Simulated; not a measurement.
# FSr2O6H, a composed functional: a self-consistent calculation at fixed positions

Program: an electronic-structure code (development build), plane waves with its own PAW datasets. The cell is a slab in vacuum. It was generated, and needn't be a real material.

## Input

Lengths are in Å, energies in eV and positions fractional. Keys for the starting density, mixing and convergence are left out.

```yaml
crystal:
  lattice:
    - [5.484451, 0.0, 0.0]
    - [-0.031714, -5.530964, 0.0]
    - [0.0, 0.0, 19.02448936]
  atoms:
    - { symbol: F, position: [0.375707, 0.640089, 0.5501365] }
    - { symbol: Sr, position: [0.375966, 0.123036, 0.44679254] }
    - { symbol: Sr, position: [0.879955, 0.631445, 0.44964069] }
    - { symbol: O, position: [0.628627, 0.384129, 0.55320746] }
    - { symbol: O, position: [0.86202, 0.121453, 0.45050225] }
    - { symbol: O, position: [0.126095, 0.869218, 0.55161256] }
    - { symbol: O, position: [0.388215, 0.628938, 0.44724834] }
    - { symbol: O, position: [0.619995, 0.891365, 0.55151327] }
    - { symbol: O, position: [0.135987, 0.382864, 0.55301982] }
    - { symbol: H, position: [0.872113, 0.140433, 0.55157034] }
kpoints:
  mp_grid: { grid: [4, 3, 1], shift: [0.5, 0.0, 0.0] }
magnetization:
  spin_polarized: false
scf:
  occupations: { method: fermi_dirac, width: 0.0116 }
  lower_state_search: "off"
hamiltonian:
  pseudopotentials: { kind: paw }
  xc: { exchange: { rpw86: 0.8, pbe: 0.2 }, correlation: pbe }
efield:
  axis: 3
  dipole_correction: true
basis:
  ecutwfc: 420
```

## Result

- Free energy: -11391.2307 eV per cell, -1139.1231 eV per atom (its zero depends on the PAW datasets)
- Energy extrapolated to zero smearing: -11391.2244 eV per cell
- Valence electrons: 64
- k-points at the start of the run: 6
- Spin: not polarised

Electrons near each atom are the smooth valence density's integral over a sphere (radii in Å: F 0.96, Sr 1.40, O 0.95, H 0.66). The spheres may overlap, only waves up to 11 Å⁻¹ are summed, and the values aren't ionic charges.

| Atom | Electrons |
|---|---|
| F 1 | 6.38 |
| Sr 2 | 7.98 |
| Sr 3 | 7.98 |
| O 4 | 5.19 |
| O 5 | 5.40 |
| O 6 | 5.21 |
| O 7 | 5.40 |
| O 8 | 5.20 |
| O 9 | 5.20 |
| H 10 | 0.34 |

Long-wave Fourier components of the smooth valence density, as its integral over the cell times exp(-iG·r), in electrons:

| h k l | d, Å | Re | Im |
|---|---|---|---|
| 0 0 1 | 19.024 | -59.9 | 0.43 |
| 0 0 2 | 9.512 | 48.5 | -1.07 |
| 0 0 3 | 6.341 | -32.2 | 1.93 |
| 0 1 0 | 5.531 | -3.27 | 4.91 |
| 1 0 0 | 5.484 | -4.84 | -3.70 |
| 0 1 1 | 5.311 | 1.90 | -6.04 |
| 0 1 -1 | 5.311 | 4.23 | -3.27 |
| 1 0 1 | 5.270 | 5.84 | 2.45 |
| 1 0 -1 | 5.270 | 3.18 | 4.44 |
| 0 1 2 | 4.781 | -0.30 | 6.50 |
| 0 1 -2 | 4.781 | -4.69 | 1.39 |
| 0 0 4 | 4.756 | 14.1 | -2.83 |
| 1 0 2 | 4.751 | -6.11 | -0.84 |
| 1 0 -2 | 4.751 | -1.08 | -4.63 |

This state isn't known to be the ground state.
